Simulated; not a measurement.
# Tm3TiMn3Ga2, a composed functional: a self-consistent calculation at fixed positions

Program: an electronic-structure code (development build), plane waves with its own PAW datasets. The cell is a known structure type with other elements put in, at an estimated volume. It was generated, and needn't be a real material.

## Input

Lengths are in Å, energies in eV and positions fractional. Keys for the starting density, mixing and convergence are left out.

```yaml
crystal:
  lattice:
    - [3.433165, 5.946411, 0.0]
    - [-3.433165, 5.946411, 0.0]
    - [0.0, 0.0, 4.183717]
  atoms:
    - { symbol: Tm, position: [0.568, 0.432, 0.5] }
    - { symbol: Tm, position: [0.432, 0.0, 0.5] }
    - { symbol: Tm, position: [0.0, 0.568, 0.5] }
    - { symbol: Ti, position: [0.0, 0.0, 0.5] }
    - { symbol: Mn, position: [0.242, 0.758, 0.0] }
    - { symbol: Mn, position: [0.758, 0.0, 0.0] }
    - { symbol: Mn, position: [0.0, 0.242, 0.0] }
    - { symbol: Ga, position: [0.3333, 0.3334, 0.0] }
    - { symbol: Ga, position: [0.6667, 0.6666, 0.0] }
kpoints:
  mp_grid: { grid: [3, 3, 4], shift: [0.0, 0.0, 0.5] }
magnetization:
  spin_polarized: false
scf:
  occupations: { method: fermi_dirac }
  lower_state_search: "off"
hamiltonian:
  pseudopotentials: { kind: paw }
  xc:
    exchange: { pbe: { weight: 1.0, kappa: 1.216, mu: 0.2087 } }
    correlation: lyp
basis:
  ecutwfc: 420
```

## Result

- Free energy: -60440.7317 eV per cell, -6715.6369 eV per atom (its zero depends on the PAW datasets)
- Energy extrapolated to zero smearing: -60440.0332 eV per cell
- Valence electrons: 152
- k-points at the start of the run: 8
- Spin: not polarised

Electrons near each atom are the smooth valence density's integral over a sphere (radii in Å: Tm 1.40, Ti 1.40, Mn 1.40, Ga 1.40). The spheres may overlap, only waves up to 11 Å⁻¹ are summed, and the values aren't ionic charges.

| Atom | Electrons |
|---|---|
| Tm 1 | 20.96 |
| Tm 2 | 20.96 |
| Tm 3 | 20.96 |
| Ti 4 | 10.92 |
| Mn 5 | 14.42 |
| Mn 6 | 14.42 |
| Mn 7 | 14.42 |
| Ga 8 | 12.27 |
| Ga 9 | 12.27 |

Long-wave Fourier components of the smooth valence density, as its integral over the cell times exp(-iG·r), in electrons:

| h k l | d, Å | Re | Im |
|---|---|---|---|
| 0 1 0 | 5.946 | -3.18 | 0.00 |
| 1 0 0 | 5.946 | -3.17 | 0.00 |
| 1 1 0 | 5.946 | -3.17 | 0.00 |
| 0 0 1 | 4.184 | -6.26 | 0.00 |
| 1 2 0 | 3.433 | -2.18 | -5.43 |
| 1 -1 0 | 3.433 | -2.18 | -5.43 |
| 2 1 0 | 3.433 | -2.18 | 5.43 |
| 0 1 1 | 3.422 | 8.42 | 0.00 |
| 0 1 -1 | 3.422 | 8.42 | 0.00 |
| 1 0 1 | 3.422 | 8.43 | 0.00 |
| 1 0 -1 | 3.422 | 8.43 | 0.00 |
| 1 1 1 | 3.422 | 8.43 | 0.00 |
| 1 1 -1 | 3.422 | 8.43 | 0.00 |
| 0 2 0 | 2.973 | 24.2 | 0.00 |

This state isn't known to be the ground state.
